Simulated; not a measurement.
# Au5Cs, a composed functional: a self-consistent calculation at fixed positions

Program: an electronic-structure code (development build), plane waves with its own PAW datasets. The cell is a known structure type with other elements put in, then strained and with its atoms displaced. It was generated, and needn't be a real material.

## Input

Lengths are in Å, energies in eV and positions fractional. Keys for the starting density, mixing and convergence are left out.

```yaml
crystal:
  lattice:
    - [5.990432, -0.090224, -0.06638]
    - [-3.073352, 5.234745, 0.075595]
    - [-0.05126, 0.037812, 4.485013]
  atoms:
    - { symbol: Au, position: [0.328526, 0.687733, 0.986912] }
    - { symbol: Au, position: [0.663033, 0.343652, 0.973141] }
    - { symbol: Au, position: [0.410237, 0.968338, 0.512157] }
    - { symbol: Au, position: [0.521554, 0.508848, 0.436277] }
    - { symbol: Au, position: [0.994869, 0.517916, 0.471174] }
    - { symbol: Cs, position: [0.9769, 0.977632, 0.987323] }
kpoints:
  mp_grid: { grid: [4, 4, 4], shift: [0.0, 0.0, 0.0] }
magnetization:
  spin_polarized: false
scf:
  occupations: { method: tetrahedron }
  lower_state_search: "off"
hamiltonian:
  pseudopotentials: { kind: paw }
  xc: { exchange: { b88: 0.32, rpbe: 0.68 }, correlation: pbe }
basis:
  ecutwfc: 420
```

## Result

- Free energy: -71545.3920 eV per cell, -11924.2320 eV per atom (its zero depends on the PAW datasets)
- Valence electrons: 104
- k-points at the start of the run: 36
- Spin: not polarised

Electrons near each atom are the smooth valence density's integral over a sphere (radii in Å: Au 1.40, Cs 1.40). The spheres may overlap, only waves up to 11 Å⁻¹ are summed, and the values aren't ionic charges.

| Atom | Electrons |
|---|---|
| Au 1 | 17.87 |
| Au 2 | 17.82 |
| Au 3 | 17.89 |
| Au 4 | 17.81 |
| Au 5 | 17.87 |
| Cs 6 | 6.74 |

Long-wave Fourier components of the smooth valence density, as its integral over the cell times exp(-iG·r), in electrons:

| h k l | d, Å | Re | Im |
|---|---|---|---|
| 1 -1 0 | 5.254 | -25.8 | -11.5 |
| 0 1 0 | 5.187 | -25.3 | 8.18 |
| 1 0 0 | 5.120 | -23.3 | -5.42 |
| 0 0 1 | 4.484 | -8.54 | -3.26 |
| 1 -1 -1 | 3.458 | 2.24 | 10.9 |
| 0 1 1 | 3.420 | 4.77 | 4.22 |
| 1 0 -1 | 3.392 | 0.61 | 4.46 |
| 0 1 -1 | 3.365 | 2.40 | -9.79 |
| 1 -1 1 | 3.365 | 3.66 | 0.87 |
| 1 0 1 | 3.355 | 1.23 | 5.41 |
| 1 -2 0 | 3.034 | 13.9 | 6.19 |
| 2 -1 0 | 2.994 | 10.0 | 13.8 |
| 1 1 0 | 2.957 | 17.2 | -10.1 |
| 2 -2 0 | 2.627 | 21.1 | 5.95 |

This state isn't known to be the ground state.
